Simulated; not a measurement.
# Se2Ti2, a composed functional: a self-consistent calculation at fixed positions

Program: an electronic-structure code (development build), plane waves with its own PAW datasets. The cell is a known structure type with other elements put in, at an estimated volume. It was generated, and needn't be a real material.

## Input

Lengths are in Å, energies in eV and positions fractional. Keys for the starting density, mixing and convergence are left out.

```yaml
crystal:
  lattice:
    - [3.863873, 0.0, 0.0]
    - [0.0, 3.863873, 0.0]
    - [0.0, 0.0, 5.634874]
  atoms:
    - { symbol: Se, position: [0.0, 0.5, 0.2655] }
    - { symbol: Se, position: [0.5, 0.0, 0.7345] }
    - { symbol: Ti, position: [0.0, 0.0, 0.0], spin: 1.0 }
    - { symbol: Ti, position: [0.5, 0.5, 0.0], spin: -1.0 }
kpoints:
  mp_grid: { grid: [3, 3, 2], shift: [0, 0, 0] }
magnetization:
  spin_polarized: true
scf:
  occupations: { method: cold, width: 0.2782 }
hamiltonian:
  pseudopotentials: { kind: paw }
  xc:
    exchange: hjs_pbesol
    correlation: pbesol
    exx: { coeff: 0.327, omega: 0.253 }
basis:
  ecutwfc: 420
```

## Result

The hybrid ran on the mesh above. Its free energy and density were then corrected to a 5×5×3 mesh, by adding the change that a PBEsol run showed between the two meshes.

- Free energy: -15854.7104 eV per cell, -3963.6776 eV per atom (its zero depends on the PAW datasets)
- Valence electrons: 56
- Spin: collinear
- Total spin moment of the cell: about 0.1 μB

Electrons near each atom are the smooth valence density's integral over a sphere (radii in Å: Se 1.40, Ti 1.40). The spheres may overlap, only waves up to 11 Å⁻¹ are summed, and the values aren't ionic charges. The spin moments are the program's own, from other spheres that don't overlap.

| Atom | Electrons | Spin moment, μB |
|---|---|---|
| Se 1 | 15.36 | 0.00 |
| Se 2 | 15.36 | 0.00 |
| Ti 3 | 11.30 | 0.04 |
| Ti 4 | 11.30 | 0.04 |

Long-wave Fourier components of the smooth valence density, as its integral over the cell times exp(-iG·r), in electrons:

| h k l | d, Å | Re | Im |
|---|---|---|---|
| 0 0 1 | 5.635 | 17.6 | 0.00 |
| 0 1 1 | 3.187 | 0.00 | 22.5 |
| 0 1 -1 | 3.187 | 0.00 | -22.5 |
| 1 0 1 | 3.187 | 0.00 | -22.5 |
| 1 0 -1 | 3.187 | 0.00 | 22.5 |
| 0 0 2 | 2.817 | -6.53 | 0.00 |
| 1 1 0 | 2.732 | -7.17 | 0.00 |
| 1 -1 0 | 2.732 | -7.17 | 0.00 |
| 1 1 1 | 2.458 | 13.9 | 0.00 |
| 1 1 -1 | 2.458 | 13.9 | 0.00 |
| 1 -1 1 | 2.458 | 13.9 | 0.00 |
| 1 -1 -1 | 2.458 | 13.9 | 0.00 |
| 0 1 2 | 2.276 | 0.00 | -3.18 |
| 0 1 -2 | 2.276 | 0.00 | 3.18 |

This state isn't known to be the ground state.
